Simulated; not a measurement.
# Au4Cd4, PBE: a self-consistent calculation at fixed positions

Program: an electronic-structure code (development build), plane waves with its own PAW datasets. The cell is a known structure type with other elements put in, at an estimated volume. It was generated, and needn't be a real material.

## Input

Lengths are in Å, energies in eV and positions fractional. Keys for the starting density, mixing and convergence are left out.

```yaml
crystal:
  lattice:
    - [3.805181, 0.0, 0.0]
    - [0.0, 3.805181, 0.0]
    - [0.0, 0.0, 12.010377]
  atoms:
    - { symbol: Au, position: [0.0, 0.0, 0.0] }
    - { symbol: Au, position: [0.5, 0.0, 0.5] }
    - { symbol: Au, position: [0.5, 0.5, 0.0] }
    - { symbol: Au, position: [0.0, 0.5, 0.5] }
    - { symbol: Cd, position: [0.25, 0.25, 0.153] }
    - { symbol: Cd, position: [0.25, 0.25, 0.653] }
    - { symbol: Cd, position: [0.75, 0.75, 0.347] }
    - { symbol: Cd, position: [0.75, 0.75, 0.847] }
kpoints:
  mp_grid: { grid: [5, 5, 2], shift: [0.0, 0.0, 0.0] }
magnetization:
  spin_polarized: false
scf:
  occupations: { method: fermi_dirac }
  lower_state_search: "off"
hamiltonian:
  pseudopotentials: { kind: paw }
  xc: pbe
basis:
  ecutwfc: 420
```

## Result

- Free energy: -85605.2082 eV per cell, -10700.6510 eV per atom (its zero depends on the PAW datasets)
- Energy extrapolated to zero smearing: -85605.1481 eV per cell
- Valence electrons: 156
- k-points at the start of the run: 12
- Spin: not polarised

Electrons near each atom are the smooth valence density's integral over a sphere (radii in Å: Au 1.40, Cd 1.40). The spheres may overlap, only waves up to 11 Å⁻¹ are summed, and the values aren't ionic charges.

| Atom | Electrons |
|---|---|
| Au 1 | 18.37 |
| Au 2 | 18.37 |
| Au 3 | 18.37 |
| Au 4 | 18.37 |
| Cd 5 | 19.20 |
| Cd 6 | 19.20 |
| Cd 7 | 19.20 |
| Cd 8 | 19.20 |

Long-wave Fourier components of the smooth valence density, as its integral over the cell times exp(-iG·r), in electrons:

| h k l | d, Å | Re | Im |
|---|---|---|---|
| 0 0 2 | 6.005 | 42.1 | 0.00 |
| 0 1 2 | 3.214 | -52.7 | 0.00 |
| 0 1 -2 | 3.214 | 52.7 | 0.00 |
| 1 0 2 | 3.214 | -52.7 | 0.00 |
| 1 0 -2 | 3.214 | 52.7 | 0.00 |
| 0 0 4 | 3.003 | 5.73 | 0.00 |
| 1 1 0 | 2.691 | -49.6 | 0.00 |
| 1 -1 0 | 2.691 | 49.6 | 0.00 |
| 1 1 1 | 2.626 | 41.0 | 0.00 |
| 1 1 -1 | 2.626 | 41.0 | 0.00 |
| 1 -1 1 | 2.626 | 41.0 | 0.00 |
| 1 -1 -1 | 2.626 | 41.0 | 0.00 |
| 1 1 2 | 2.455 | 15.7 | 0.00 |
| 1 1 -2 | 2.455 | 15.7 | 0.00 |

This state isn't known to be the ground state.
